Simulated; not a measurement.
# Cu2As2Te2, a composed functional: a self-consistent calculation at fixed positions

Program: an electronic-structure code (development build), plane waves with its own PAW datasets. The cell is a known structure type with other elements put in, at an estimated volume. It was generated, and needn't be a real material.

## Input

Lengths are in Å, energies in eV and positions fractional. Keys for the starting density, mixing and convergence are left out.

```yaml
crystal:
  lattice:
    - [0.0, 5.284497, 0.0]
    - [3.597094, 0.0, 0.0]
    - [1.798547, 2.642248, -6.440138]
  atoms:
    - { symbol: Cu, position: [0.11847, 0.61847, 0.76306], spin: 1.0 }
    - { symbol: Cu, position: [0.88153, 0.38153, 0.23694], spin: -1.0 }
    - { symbol: As, position: [0.25672, 0.0, 0.0] }
    - { symbol: As, position: [0.74328, 0.0, 0.0] }
    - { symbol: Te, position: [0.29073, 0.29073, 0.41854] }
    - { symbol: Te, position: [0.70927, 0.70927, 0.58146] }
kpoints:
  mp_grid: { grid: [4, 5, 3], shift: [0, 0, 0] }
magnetization:
  spin_polarized: true
scf:
  occupations: { method: fermi_dirac, width: 0.0101 }
hamiltonian:
  pseudopotentials: { kind: paw }
  xc:
    exchange: pbe
    correlation: pbe
    exx: { coeff: 0.217, omega: 0.302 }
basis:
  ecutwfc: 420
```

## Result

- Free energy: -36928.2562 eV per cell, -6154.7094 eV per atom (its zero depends on the PAW datasets)
- Energy extrapolated to zero smearing: -36928.2556 eV per cell
- Valence electrons: 100
- k-points at the start of the run: 31
- Spin: collinear, with every site's spin moment under 0.01 μB

Electrons near each atom are the smooth valence density's integral over a sphere (radii in Å: Cu 1.40, As 1.40, Te 1.40). The spheres may overlap, only waves up to 11 Å⁻¹ are summed, and the values aren't ionic charges.

| Atom | Electrons |
|---|---|
| Cu 1 | 18.43 |
| Cu 2 | 18.43 |
| As 3 | 13.85 |
| As 4 | 13.85 |
| Te 5 | 13.95 |
| Te 6 | 13.95 |

Long-wave Fourier components of the smooth valence density, as its integral over the cell times exp(-iG·r), in electrons:

| h k l | d, Å | Re | Im |
|---|---|---|---|
| 0 0 1 | 6.440 | 5.63 | 0.00 |
| 1 0 0 | 4.889 | 17.5 | 0.00 |
| 1 0 1 | 4.889 | 17.5 | 0.00 |
| 0 1 0 | 3.465 | -6.28 | 0.00 |
| 0 1 1 | 3.465 | -6.27 | 0.00 |
| 1 0 2 | 3.332 | -5.47 | 0.00 |
| 1 0 -1 | 3.332 | -5.48 | 0.00 |
| 0 0 2 | 3.220 | 1.45 | 0.00 |
| 1 1 1 | 2.974 | -11.3 | 0.00 |
| 1 -1 0 | 2.974 | -11.4 | 0.00 |
| 0 1 2 | 2.757 | 48.0 | 0.00 |
| 0 1 -1 | 2.757 | 48.0 | 0.00 |
| 1 1 0 | 2.700 | -17.8 | 0.00 |
| 1 1 2 | 2.700 | -17.8 | 0.00 |

This state isn't known to be the ground state.
